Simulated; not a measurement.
# Ti2Bi4, PBE with spin-orbit coupling: a self-consistent calculation at fixed positions

Program: an electronic-structure code (development build), plane waves with its own PAW datasets. The cell is a known structure type with other elements put in, at an estimated volume. It was generated, and needn't be a real material.

## Input

Lengths are in Å, energies in eV and positions fractional. Keys for the starting density, mixing and convergence are left out.

```yaml
crystal:
  lattice:
    - [0.0, 4.06263439, 0.0]
    - [6.4374287, -2.0313172, 0.0]
    - [1.05632497, 0.0, -5.44027666]
  atoms:
    - { symbol: Ti, position: [0.23124, 0.46248, 0.6517], spin: 1, spin_axis: [0.19061, 0.0, -0.98167] }
    - { symbol: Ti, position: [0.76876, 0.53752, 0.3483], spin: 1, spin_axis: [0.19061, 0.0, -0.98167] }
    - { symbol: Bi, position: [0.41717, 0.83434, 0.3019] }
    - { symbol: Bi, position: [0.58283, 0.16566, 0.6981] }
    - { symbol: Bi, position: [0.15928, 0.31856, 0.17996] }
    - { symbol: Bi, position: [0.84072, 0.68144, 0.82004] }
kpoints:
  mp_grid: { grid: [5, 3, 4], shift: [0.0, 0.0, 0.5] }
magnetization:
  noncollinear: true
  spin_orbit: true
scf:
  occupations: { method: cold, width: 0.2846 }
hamiltonian:
  pseudopotentials: { kind: paw_fr }
  xc: pbe
basis:
  ecutwfc: 420
```

## Result

- Free energy: -54751.4496 eV per cell, -9125.2416 eV per atom (its zero depends on the PAW datasets)
- Energy extrapolated to zero smearing: -54751.4419 eV per cell
- Valence electrons: 84
- k-points at the start of the run: 30
- Spin: spinor wavefunctions, with every site's spin moment under 0.01 μB

Electrons near each atom are the smooth valence density's integral over a sphere (radii in Å: Ti 1.40, Bi 1.40). The spheres may overlap, only waves up to 11 Å⁻¹ are summed, and the values aren't ionic charges.

| Atom | Electrons |
|---|---|
| Ti 1 | 11.28 |
| Ti 2 | 11.28 |
| Bi 3 | 13.02 |
| Bi 4 | 13.02 |
| Bi 5 | 13.05 |
| Bi 6 | 13.05 |

Long-wave Fourier components of the smooth valence density, as the integral over the cell of the density times exp(-iG·r), in electrons:

| h k l | d, Å | Re | Im |
|---|---|---|---|
| 0 1 0 | 6.319 | -18.3 | 0.00 |
| 0 0 1 | 5.440 | -9.19 | 0.00 |
| 0 1 1 | 4.577 | 6.72 | 0.00 |
| 1 -1 0 | 3.868 | -4.48 | 0.00 |
| 1 0 0 | 3.868 | -4.48 | 0.00 |
| 1 -1 -1 | 3.243 | -0.90 | 0.00 |
| 1 0 1 | 3.243 | -0.90 | 0.00 |
| 0 2 0 | 3.160 | -5.34 | 0.00 |
| 1 0 -1 | 3.069 | 15.2 | 0.00 |
| 1 -1 1 | 3.069 | 15.2 | 0.00 |
| 0 2 1 | 2.991 | 8.96 | 0.00 |
| 1 1 0 | 2.924 | -20.3 | 0.00 |
| 1 -2 0 | 2.924 | -20.3 | 0.00 |
| 1 -2 -1 | 2.731 | -28.7 | 0.00 |

A later search on this cell and these settings reached a state 1.9 meV per atom lower, so the state above isn't the ground state.
